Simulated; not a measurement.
# BiC2, r2SCAN: a self-consistent calculation at fixed positions

Program: an electronic-structure code (development build), plane waves with its own PAW datasets. The cell is a known structure type with other elements put in, then strained and with its atoms displaced. It was generated, and needn't be a real material.

## Input

Lengths are in Å, energies in eV and positions fractional. Keys for the starting density, mixing and convergence are left out.

```yaml
crystal:
  lattice:
    - [0.021821, 3.805827, -0.004111]
    - [3.842322, 0.021821, 0.005151]
    - [1.927792, 1.917239, -3.108726]
  atoms:
    - { symbol: Bi, position: [0.000377, 0.999523, 0.007808] }
    - { symbol: C, position: [0.391302, 0.400472, 0.204401] }
    - { symbol: C, position: [0.607687, 0.610014, 0.791159] }
kpoints:
  mp_grid: { grid: [6, 6, 6], shift: [0.5, 0.0, 0.0] }
magnetization:
  spin_polarized: false
scf:
  occupations: { method: fermi_dirac }
  lower_state_search: "off"
hamiltonian:
  pseudopotentials: { kind: paw }
  xc: r2scan
basis:
  ecutwfc: 500
```

## Result

- Free energy: -12908.9428 eV per cell, -4302.9809 eV per atom (its zero depends on the PAW datasets)
- Energy extrapolated to zero smearing: -12908.9138 eV per cell
- Valence electrons: 23
- k-points at the start of the run: 108
- Spin: not polarised

Electrons near each atom are the smooth valence density's integral over a sphere (radii in Å: Bi 1.40, C 1.06). The spheres may overlap, only waves up to 11 Å⁻¹ are summed, and the values aren't ionic charges.

| Atom | Electrons |
|---|---|
| Bi 1 | 12.68 |
| C 2 | 4.17 |
| C 3 | 4.17 |

Long-wave Fourier components of the smooth valence density, as its integral over the cell times exp(-iG·r), in electrons:

| h k l | d, Å | Re | Im |
|---|---|---|---|
| 0 1 0 | 3.273 | 4.54 | 0.15 |
| 0 1 1 | 3.265 | 4.46 | -0.31 |
| 1 0 1 | 3.249 | 4.37 | -0.50 |
| 1 0 0 | 3.243 | 4.57 | -0.04 |
| 0 0 1 | 3.109 | 9.31 | -0.38 |
| 1 1 1 | 2.719 | 11.2 | -0.40 |
| 1 -1 0 | 2.688 | 11.1 | 0.12 |
| 1 1 0 | 2.047 | 5.19 | -0.02 |
| 1 1 2 | 2.047 | 5.35 | -0.45 |
| 1 -1 1 | 2.037 | 5.29 | -0.21 |
| 1 -1 -1 | 2.030 | 5.15 | 0.21 |
| 0 2 1 | 1.921 | 6.36 | -0.29 |
| 2 0 1 | 1.903 | 6.23 | -0.17 |
| 0 1 -1 | 1.826 | 4.29 | 0.16 |

This state isn't known to be the ground state.
